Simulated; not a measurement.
# Hg2La2Cs2Se6, r2SCAN: a self-consistent calculation at fixed positions

Program: an electronic-structure code (development build), plane waves with its own PAW datasets. The cell is disordered. It was generated, and needn't be a real material.

## Input

Lengths are in Å, energies in eV and positions fractional. Keys for the starting density, mixing and convergence are left out.

```yaml
crystal:
  lattice:
    - [8.016715, 1.597598, 0.021876]
    - [-0.617937, 7.992504, 0.678079]
    - [0.134828, -0.102259, 6.429026]
  atoms:
    - { symbol: Hg, position: [0.319907, 0.740857, 0.881203] }
    - { symbol: Hg, position: [0.064259, 0.20281, 0.814351] }
    - { symbol: La, position: [0.618333, 0.17697, 0.403371] }
    - { symbol: La, position: [0.422774, 0.327023, 0.887161] }
    - { symbol: Cs, position: [0.733634, 0.610815, 0.653244] }
    - { symbol: Cs, position: [0.094213, 0.345159, 0.31328] }
    - { symbol: Se, position: [0.90454, 0.040065, 0.113221] }
    - { symbol: Se, position: [0.483618, 0.823112, 0.269207] }
    - { symbol: Se, position: [0.001101, 0.880348, 0.770058] }
    - { symbol: Se, position: [0.255077, 0.959869, 0.532641] }
    - { symbol: Se, position: [0.070472, 0.753966, 0.177811] }
    - { symbol: Se, position: [0.666437, 0.988606, 0.865462] }
kpoints:
  mp_grid: { grid: [3, 3, 3], shift: [0.0, 0.0, 0.5] }
magnetization:
  spin_polarized: false
scf:
  occupations: { method: fermi_dirac }
  lower_state_search: "off"
hamiltonian:
  pseudopotentials: { kind: paw }
  xc: r2scan
basis:
  ecutwfc: 500
```

## Result

- Free energy: -84426.1337 eV per cell, -7035.5111 eV per atom (its zero depends on the PAW datasets)
- Energy extrapolated to zero smearing: -84425.9497 eV per cell
- Valence electrons: 176
- k-points at the start of the run: 14
- Spin: not polarised

Electrons near each atom are the smooth valence density's integral over a sphere (radii in Å: Hg 1.40, La 1.40, Cs 1.40, Se 1.40). The spheres may overlap, only waves up to 11 Å⁻¹ are summed, and the values aren't ionic charges.

| Atom | Electrons |
|---|---|
| Hg 1 | 18.60 |
| Hg 2 | 18.68 |
| La 3 | 8.12 |
| La 4 | 8.14 |
| Cs 5 | 6.68 |
| Cs 6 | 6.72 |
| Se 7 | 15.06 |
| Se 8 | 14.84 |
| Se 9 | 14.97 |
| Se 10 | 14.85 |
| Se 11 | 14.91 |
| Se 12 | 14.92 |

Long-wave Fourier components of the smooth valence density, as its integral over the cell times exp(-iG·r), in electrons:

| h k l | d, Å | Re | Im |
|---|---|---|---|
| 1 0 0 | 8.116 | 17.7 | -20.7 |
| 0 1 0 | 7.971 | 56.5 | 23.1 |
| 0 0 1 | 6.416 | 26.0 | 19.7 |
| 1 1 0 | 6.055 | 27.4 | -4.06 |
| 1 -1 0 | 5.378 | -4.44 | 15.5 |
| 0 1 1 | 5.165 | 14.7 | 13.5 |
| 1 0 1 | 5.064 | 18.0 | 9.16 |
| 1 0 -1 | 5.003 | 6.20 | -3.95 |
| 0 1 -1 | 4.847 | -1.71 | -0.53 |
| 1 1 1 | 4.538 | 24.9 | 28.9 |
| 1 1 -1 | 4.281 | 11.6 | 18.0 |
| 1 -1 -1 | 4.196 | 4.56 | 9.34 |
| 2 0 0 | 4.058 | 21.1 | -11.5 |
| 1 -1 1 | 4.051 | 7.37 | 47.7 |

This state isn't known to be the ground state.
